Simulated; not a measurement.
# YRbS2, r2SCAN0: a self-consistent calculation at fixed positions

Program: an electronic-structure code (development build), plane waves with its own PAW datasets. The cell matches entry 2105804 of the Crystallography Open Database, at 0.998 times its volume per atom.

## Input

Lengths are in Å, energies in eV and positions fractional. Keys for the starting density, mixing and convergence are left out.

```yaml
crystal:
  lattice:
    - [4.041504, 0.0, 0.0]
    - [-2.020752, 3.500052, 0.0]
    - [-2.020752, 1.166684, 7.603451]
  atoms:
    - { symbol: "Y", position: [0.5, 0.5, 0.5] }
    - { symbol: Rb, position: [0.0, 0.0, 0.0] }
    - { symbol: S, position: [0.2309, 0.7691, 0.6927] }
    - { symbol: S, position: [0.7691, 0.2309, 0.3073] }
kpoints:
  mp_grid: { grid: [3, 3, 1], shift: [0, 0, 0] }
magnetization:
  spin_polarized: false
scf:
  occupations: { method: gaussian, width: 0.26 }
hamiltonian:
  pseudopotentials: { kind: paw }
  xc: r2scan0
basis:
  ecutwfc: 500
```

## Result

The hybrid ran on the mesh above. Its free energy and density were then corrected to a 5×5×3 mesh, by adding the change that an r2SCAN run showed between the two meshes.

- Free energy: -8957.1330 eV per cell, -2239.2833 eV per atom (its zero depends on the PAW datasets)
- Valence electrons: 32
- k-points at the start of the run: 4
- Spin: not polarised

Electrons near each atom are the smooth valence density's integral over a sphere (radii in Å: Y 1.40, Rb 1.40, S 1.32). The spheres may overlap, only waves up to 11 Å⁻¹ are summed, and the values aren't ionic charges.

| Atom | Electrons |
|---|---|
| Y 1 | 8.75 |
| Rb 2 | 7.48 |
| S 3 | 5.44 |
| S 4 | 5.44 |

Long-wave Fourier components of the smooth valence density, as its integral over the cell times exp(-iG·r), in electrons:

| h k l | d, Å | Re | Im |
|---|---|---|---|
| 0 0 1 | 7.604 | -5.55 | 0.00 |
| 0 0 2 | 3.802 | 6.16 | 0.00 |
| 0 1 0 | 3.460 | -0.22 | 0.00 |
| 1 -1 -1 | 3.460 | -0.22 | 0.00 |
| 1 0 0 | 3.460 | -0.22 | 0.00 |
| 0 1 1 | 3.346 | 4.29 | 0.00 |
| 1 0 -1 | 3.346 | 4.29 | 0.00 |
| 1 -1 0 | 3.346 | 4.29 | 0.00 |
| 0 1 -1 | 2.983 | 14.1 | 0.00 |
| 1 0 1 | 2.983 | 14.1 | 0.00 |
| 1 -1 -2 | 2.983 | 14.1 | 0.00 |
| 0 1 2 | 2.777 | 1.63 | 0.00 |
| 1 0 -2 | 2.777 | 1.63 | 0.00 |
| 1 -1 1 | 2.777 | 1.63 | 0.00 |

This state isn't known to be the ground state.
